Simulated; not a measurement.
# Ca4Ag2Ge6, r2SCAN: a self-consistent calculation at fixed positions

Program: an electronic-structure code (development build), plane waves with its own PAW datasets. The cell is a known structure type with other elements put in, at an estimated volume. It was generated, and needn't be a real material.

## Input

Lengths are in Å, energies in eV and positions fractional. Keys for the starting density, mixing and convergence are left out.

```yaml
crystal:
  lattice:
    - [8.59161, 0.0, 0.0]
    - [-4.295805, 7.440556, 0.0]
    - [0.0, 0.0, 4.288486]
  atoms:
    - { symbol: Ca, position: [0.0, 0.0, 0.5] }
    - { symbol: Ca, position: [0.5, 0.5, 0.0] }
    - { symbol: Ca, position: [0.0, 0.5, 0.0] }
    - { symbol: Ca, position: [0.5, 0.0, 0.0] }
    - { symbol: Ag, position: [0.3333, 0.6667, 0.0] }
    - { symbol: Ag, position: [0.6666, 0.3333, 0.0] }
    - { symbol: Ge, position: [0.165, 0.33, 0.0] }
    - { symbol: Ge, position: [0.835, 0.165, 0.0] }
    - { symbol: Ge, position: [0.67, 0.835, 0.0] }
    - { symbol: Ge, position: [0.835, 0.67, 0.0] }
    - { symbol: Ge, position: [0.165, 0.835, 0.0] }
    - { symbol: Ge, position: [0.33, 0.165, 0.0] }
kpoints:
  mp_grid: { grid: [3, 3, 4], shift: [0.0, 0.0, 0.0] }
magnetization:
  spin_polarized: false
scf:
  occupations: { method: fermi_dirac, width: 0.0296 }
  lower_state_search: "off"
hamiltonian:
  pseudopotentials: { kind: paw }
  xc: r2scan
basis:
  ecutwfc: 500
```

## Result

- Free energy: -48304.5041 eV per cell, -4025.3753 eV per atom (its zero depends on the PAW datasets)
- Energy extrapolated to zero smearing: -48304.4988 eV per cell
- Valence electrons: 162
- k-points at the start of the run: 12
- Spin: not polarised

Electrons near each atom are the smooth valence density's integral over a sphere (radii in Å: Ca 1.40, Ag 1.40, Ge 1.40). The spheres may overlap, only waves up to 11 Å⁻¹ are summed, and the values aren't ionic charges.

| Atom | Electrons |
|---|---|
| Ca 1 | 8.43 |
| Ca 2 | 9.22 |
| Ca 3 | 9.22 |
| Ca 4 | 9.22 |
| Ag 5 | 18.55 |
| Ag 6 | 18.55 |
| Ge 7 | 13.32 |
| Ge 8 | 13.32 |
| Ge 9 | 13.32 |
| Ge 10 | 13.32 |
| Ge 11 | 13.32 |
| Ge 12 | 13.32 |

Long-wave Fourier components of the smooth valence density, as its integral over the cell times exp(-iG·r), in electrons:

| h k l | d, Å | Re | Im |
|---|---|---|---|
| 0 1 0 | 7.441 | -3.72 | 0.00 |
| 1 0 0 | 7.441 | -3.73 | -0.01 |
| 1 -1 0 | 7.441 | -3.73 | -0.01 |
| 1 1 0 | 4.296 | 7.69 | 0.01 |
| 1 -2 0 | 4.296 | 7.69 | 0.01 |
| 2 -1 0 | 4.296 | 7.69 | 0.02 |
| 0 0 1 | 4.288 | 114 | 0.00 |
| 0 2 0 | 3.720 | -21.1 | 0.00 |
| 2 0 0 | 3.720 | -21.0 | -0.01 |
| 2 -2 0 | 3.720 | -21.0 | -0.01 |
| 0 1 1 | 3.716 | -16.1 | 0.00 |
| 0 1 -1 | 3.716 | -16.1 | 0.00 |
| 1 0 1 | 3.716 | -16.1 | 0.00 |
| 1 0 -1 | 3.716 | -16.1 | 0.00 |

This state isn't known to be the ground state.
